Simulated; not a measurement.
# Ba2YO6Re, BLYP: a self-consistent calculation at fixed positions

Program: an electronic-structure code (development build), plane waves with its own PAW datasets. The cell is strained, with displaced atoms. It was generated, and needn't be a real material.

## Input

Lengths are in Å, energies in eV and positions fractional. Keys for the starting density, mixing and convergence are left out.

```yaml
crystal:
  lattice:
    - [0.01153, 4.254452, 4.233322]
    - [4.261095, -0.022825, 4.267678]
    - [4.212081, 4.239793, 0.026189]
  atoms:
    - { symbol: Ba, position: [0.272453, 0.240024, 0.263738] }
    - { symbol: Ba, position: [0.750663, 0.758806, 0.722087] }
    - { symbol: "Y", position: [0.508143, 0.476592, 0.508853] }
    - { symbol: O, position: [0.749667, 0.240837, 0.252414] }
    - { symbol: O, position: [0.275436, 0.745771, 0.231478] }
    - { symbol: O, position: [0.255981, 0.748477, 0.770579] }
    - { symbol: O, position: [0.740908, 0.251606, 0.774987] }
    - { symbol: O, position: [0.200457, 0.290181, 0.749796] }
    - { symbol: O, position: [0.722877, 0.740901, 0.264725] }
    - { symbol: Re, position: [0.996432, 0.033767, 0.993052] }
kpoints:
  mp_grid: { grid: [4, 4, 4], shift: [0.0, 0.5, 0.5] }
magnetization:
  spin_polarized: false
scf:
  occupations: { method: fermi_dirac }
  lower_state_search: "off"
hamiltonian:
  pseudopotentials: { kind: paw }
  xc: blyp
basis:
  ecutwfc: 420
```

## Result

- Free energy: -30116.9752 eV per cell, -3011.6975 eV per atom (its zero depends on the PAW datasets)
- Energy extrapolated to zero smearing: -30116.8655 eV per cell
- Valence electrons: 82
- k-points at the start of the run: 32
- Spin: not polarised

Electrons near each atom are the smooth valence density's integral over a sphere (radii in Å: Ba 1.40, Y 1.40, O 0.95, Re 1.40). The spheres may overlap, only waves up to 11 Å⁻¹ are summed, and the values aren't ionic charges.

| Atom | Electrons |
|---|---|
| Ba 1 | 7.37 |
| Ba 2 | 7.37 |
| Y 3 | 9.56 |
| O 4 | 5.75 |
| O 5 | 5.63 |
| O 6 | 5.63 |
| O 7 | 5.71 |
| O 8 | 5.74 |
| O 9 | 5.66 |
| Re 10 | 13.65 |

Long-wave Fourier components of the smooth valence density, as its integral over the cell times exp(-iG·r), in electrons:

| h k l | d, Å | Re | Im |
|---|---|---|---|
| 0 1 0 | 4.939 | 2.44 | -3.18 |
| 1 1 1 | 4.904 | 6.36 | -2.05 |
| 1 0 0 | 4.886 | 1.96 | 0.97 |
| 0 0 1 | 4.864 | 3.46 | 0.72 |
| 1 0 1 | 4.258 | 17.2 | 2.10 |
| 1 1 0 | 4.237 | 17.2 | -2.35 |
| 0 1 1 | 4.230 | 17.0 | -2.86 |
| 1 2 1 | 3.015 | 10.8 | -2.29 |
| 1 -1 0 | 3.014 | 10.3 | 4.25 |
| 0 1 -1 | 3.006 | 10.9 | -0.07 |
| 2 1 1 | 3.001 | 11.4 | -4.37 |
| 1 1 2 | 2.988 | 11.1 | 1.60 |
| 1 0 -1 | 2.973 | 11.0 | -4.27 |
| 1 -1 1 | 2.576 | -1.64 | 2.51 |

This state isn't known to be the ground state.
